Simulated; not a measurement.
# Zn4As6Br2, a composed functional: a self-consistent calculation at fixed positions

Program: an electronic-structure code (development build), plane waves with its own PAW datasets. The cell is a known structure type with other elements put in, at an estimated volume. It was generated, and needn't be a real material.

## Input

Lengths are in Å, energies in eV and positions fractional. Keys for the starting density, mixing and convergence are left out.

```yaml
crystal:
  lattice:
    - [3.987576, 4.52753, 0.0]
    - [3.987576, -4.52753, 0.0]
    - [1.506308, 0.0, -7.538347]
  atoms:
    - { symbol: Zn, position: [0.153, 0.847, 0.0] }
    - { symbol: Zn, position: [0.847, 0.153, 0.5] }
    - { symbol: Zn, position: [0.644, 0.36, 0.914] }
    - { symbol: Zn, position: [0.36, 0.644, 0.414] }
    - { symbol: As, position: [0.168, 0.074, 0.683] }
    - { symbol: As, position: [0.074, 0.168, 0.183] }
    - { symbol: As, position: [0.032, 0.452, 0.961] }
    - { symbol: As, position: [0.452, 0.032, 0.461] }
    - { symbol: As, position: [0.417, 0.323, 0.243] }
    - { symbol: As, position: [0.323, 0.417, 0.743] }
    - { symbol: Br, position: [0.623, 0.883, 0.96] }
    - { symbol: Br, position: [0.883, 0.623, 0.46] }
kpoints:
  mp_grid: { grid: [3, 3, 3], shift: [0.0, 0.0, 0.0] }
magnetization:
  spin_polarized: false
scf:
  occupations: { method: fermi_dirac, width: 0.1008 }
  lower_state_search: "off"
hamiltonian:
  pseudopotentials: { kind: paw }
  xc: { exchange: rpw86, correlation: pbe }
basis:
  ecutwfc: 420
```

## Result

- Free energy: -48363.2935 eV per cell, -4030.2745 eV per atom (its zero depends on the PAW datasets)
- Energy extrapolated to zero smearing: -48363.2928 eV per cell
- Valence electrons: 152
- k-points at the start of the run: 10
- Spin: not polarised

Electrons near each atom are the smooth valence density's integral over a sphere (radii in Å: Zn 1.40, As 1.40, Br 1.40). The spheres may overlap, only waves up to 11 Å⁻¹ are summed, and the values aren't ionic charges.

| Atom | Electrons |
|---|---|
| Zn 1 | 11.14 |
| Zn 2 | 11.14 |
| Zn 3 | 11.16 |
| Zn 4 | 11.16 |
| As 5 | 14.31 |
| As 6 | 14.31 |
| As 7 | 14.35 |
| As 8 | 14.35 |
| As 9 | 14.32 |
| As 10 | 14.32 |
| Br 11 | 6.04 |
| Br 12 | 6.04 |

Long-wave Fourier components of the smooth valence density, as its integral over the cell times exp(-iG·r), in electrons:

| h k l | d, Å | Re | Im |
|---|---|---|---|
| 0 1 0 | 5.919 | 0.32 | -34.7 |
| 1 0 0 | 5.919 | 0.32 | -34.7 |
| 0 1 1 | 5.032 | -20.0 | -5.56 |
| 1 0 1 | 5.032 | 20.0 | 5.56 |
| 1 -1 0 | 4.527 | 7.67 | 0.00 |
| 0 1 -1 | 4.352 | -16.8 | 4.23 |
| 1 0 -1 | 4.352 | 16.8 | -4.23 |
| 1 1 0 | 3.910 | 6.23 | -2.48 |
| 1 -1 1 | 3.881 | 3.67 | -10.3 |
| 1 -1 -1 | 3.881 | -3.67 | -10.3 |
| 0 0 2 | 3.769 | 16.7 | 12.1 |
| 0 1 2 | 3.417 | -2.48 | 4.41 |
| 1 0 2 | 3.417 | -2.48 | 4.41 |
| 1 1 2 | 3.026 | -9.48 | -6.45 |

This state isn't known to be the ground state.
